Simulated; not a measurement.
# K4F20, r2SCAN: a self-consistent calculation at fixed positions

Program: an electronic-structure code (development build), plane waves with its own PAW datasets. The cell is a slab in vacuum. It was generated, and needn't be a real material.

## Input

Lengths are in Å, energies in eV and positions fractional. Keys for the starting density, mixing and convergence are left out.

```yaml
crystal:
  lattice:
    - [6.387164, 0.0, 0.0]
    - [3.229448, -7.09658, 0.0]
    - [0.0, 0.0, 27.80130057]
  atoms:
    - { symbol: K, position: [0.717131, 0.039362, 0.46567355] }
    - { symbol: K, position: [0.437197, 0.462605, 0.66778339] }
    - { symbol: K, position: [0.006333, 0.478419, 0.41702026] }
    - { symbol: K, position: [0.80691, 0.843555, 0.62499676] }
    - { symbol: F, position: [0.302224, 0.857461, 0.35869977] }
    - { symbol: F, position: [0.085006, 0.250318, 0.56505985] }
    - { symbol: F, position: [0.614794, 0.246591, 0.30574109] }
    - { symbol: F, position: [0.44399, 0.635341, 0.50995526] }
    - { symbol: F, position: [0.454936, 0.210738, 0.38142993] }
    - { symbol: F, position: [0.169421, 0.629631, 0.59524171] }
    - { symbol: F, position: [0.591269, 0.809483, 0.41351332] }
    - { symbol: F, position: [0.418205, 0.175099, 0.62147371] }
    - { symbol: F, position: [0.727821, 0.363947, 0.47700553] }
    - { symbol: F, position: [0.49324, 0.760412, 0.68669605] }
    - { symbol: F, position: [0.139255, 0.645966, 0.33823347] }
    - { symbol: F, position: [0.952933, 0.001007, 0.54505005] }
    - { symbol: F, position: [0.257712, 0.314697, 0.48544406] }
    - { symbol: F, position: [0.015268, 0.744205, 0.69425891] }
    - { symbol: F, position: [0.072113, 0.71567, 0.45111634] }
    - { symbol: F, position: [0.834585, 0.135742, 0.65036751] }
    - { symbol: F, position: [0.996826, 0.147997, 0.39005089] }
    - { symbol: F, position: [0.758864, 0.514212, 0.59098299] }
    - { symbol: F, position: [0.724835, 0.511486, 0.32119689] }
    - { symbol: F, position: [0.519714, 0.880773, 0.53763653] }
kpoints:
  mp_grid: { grid: [3, 3, 1], shift: [0.0, 0.5, 0.0] }
magnetization:
  spin_polarized: false
scf:
  occupations: { method: fermi_dirac, width: 0.1369 }
  lower_state_search: "off"
hamiltonian:
  pseudopotentials: { kind: paw }
  xc: r2scan
efield:
  axis: 3
  dipole_correction: true
  amplitude: -0.095
basis:
  ecutwfc: 500
```

## Result

- Free energy: -22309.9057 eV per cell, -929.5794 eV per atom (its zero depends on the PAW datasets)
- Energy extrapolated to zero smearing: -22307.9271 eV per cell
- Valence electrons: 176
- k-points at the start of the run: 5
- Spin: not polarised

Electrons near each atom are the smooth valence density's integral over a sphere (radii in Å: K 1.40, F 0.96). The spheres may overlap, only waves up to 11 Å⁻¹ are summed, and the values aren't ionic charges.

| Atom | Electrons |
|---|---|
| K 1 | 7.82 |
| K 2 | 7.82 |
| K 3 | 7.88 |
| K 4 | 7.91 |
| F 5 | 6.24 |
| F 6 | 6.25 |
| F 7 | 6.25 |
| F 8 | 6.25 |
| F 9 | 6.35 |
| F 10 | 6.43 |
| F 11 | 6.37 |
| F 12 | 6.40 |
| F 13 | 6.38 |
| F 14 | 6.43 |
| F 15 | 6.31 |
| F 16 | 6.38 |
| F 17 | 6.40 |
| F 18 | 6.46 |
| F 19 | 6.44 |
| F 20 | 6.42 |
| F 21 | 6.36 |
| F 22 | 6.35 |
| F 23 | 6.29 |
| F 24 | 6.35 |

Long-wave Fourier components of the smooth valence density, as its integral over the cell times exp(-iG·r), in electrons:

| h k l | d, Å | Re | Im |
|---|---|---|---|
| 0 0 1 | 27.801 | -130 | 4.95 |
| 0 0 2 | 13.901 | 34.8 | -3.69 |
| 0 0 3 | 9.267 | 30.9 | -2.56 |
| 0 1 0 | 7.097 | -6.52 | 6.66 |
| 0 0 4 | 6.950 | -30.7 | 7.13 |
| 0 1 1 | 6.876 | -9.19 | 1.78 |
| 0 1 -1 | 6.876 | 13.3 | -5.59 |
| 0 1 2 | 6.321 | 12.1 | -9.33 |
| 0 1 -2 | 6.321 | -1.44 | -3.13 |
| 1 1 0 | 5.835 | 6.52 | 12.6 |
| 1 0 0 | 5.814 | -2.22 | 8.82 |
| 1 1 1 | 5.711 | -7.29 | -5.70 |
| 1 1 -1 | 5.711 | 7.29 | -7.41 |
| 1 0 1 | 5.690 | -2.65 | -5.05 |

This state isn't known to be the ground state.
